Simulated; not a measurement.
# NRb, r2SCAN: a self-consistent calculation at fixed positions

Program: an electronic-structure code (development build), plane waves with its own PAW datasets. The cell is a known structure type with other elements put in, at an estimated volume. It was generated, and needn't be a real material.

## Input

Lengths are in Å, energies in eV and positions fractional. Keys for the starting density, mixing and convergence are left out.

```yaml
crystal:
  lattice:
    - [4.311791, 0.0, 0.0]
    - [0.0, 4.311791, 0.0]
    - [0.0, 0.0, 4.311791]
  atoms:
    - { symbol: "N", position: [0.5, 0.5, 0.5] }
    - { symbol: Rb, position: [0.0, 0.0, 0.0] }
kpoints:
  mp_grid: { grid: [4, 4, 4], shift: [0.5, 0.5, 0.5] }
magnetization:
  spin_polarized: false
scf:
  occupations: { method: fermi_dirac }
  lower_state_search: "off"
hamiltonian:
  pseudopotentials: { kind: paw }
  xc: r2scan
basis:
  ecutwfc: 500
```

## Result

- Free energy: -3658.3300 eV per cell, -1829.1650 eV per atom (its zero depends on the PAW datasets)
- Energy extrapolated to zero smearing: -3658.2169 eV per cell
- Valence electrons: 14
- k-points at the start of the run: 4
- Spin: not polarised

Electrons near each atom are the smooth valence density's integral over a sphere (radii in Å: N 1.02, Rb 1.40). The spheres may overlap, only waves up to 11 Å⁻¹ are summed, and the values aren't ionic charges.

| Atom | Electrons |
|---|---|
| N 1 | 4.20 |
| Rb 2 | 7.42 |

Long-wave Fourier components of the smooth valence density, as its integral over the cell times exp(-iG·r), in electrons:

| h k l | d, Å | Re | Im |
|---|---|---|---|
| 0 0 1 | 4.312 | 1.60 | 0.00 |
| 0 1 0 | 4.312 | 1.60 | 0.00 |
| 1 0 0 | 4.312 | 1.60 | 0.00 |
| 0 1 1 | 3.049 | 7.60 | 0.00 |
| 0 1 -1 | 3.049 | 7.60 | 0.00 |
| 1 0 1 | 3.049 | 7.60 | 0.00 |
| 1 0 -1 | 3.049 | 7.60 | 0.00 |
| 1 1 0 | 3.049 | 7.60 | 0.00 |
| 1 -1 0 | 3.049 | 7.60 | 0.00 |
| 1 1 1 | 2.489 | 0.55 | 0.00 |
| 1 1 -1 | 2.489 | 0.55 | 0.00 |
| 1 -1 1 | 2.489 | 0.55 | 0.00 |
| 1 -1 -1 | 2.489 | 0.55 | 0.00 |
| 0 0 2 | 2.156 | 4.42 | 0.00 |

This state isn't known to be the ground state.
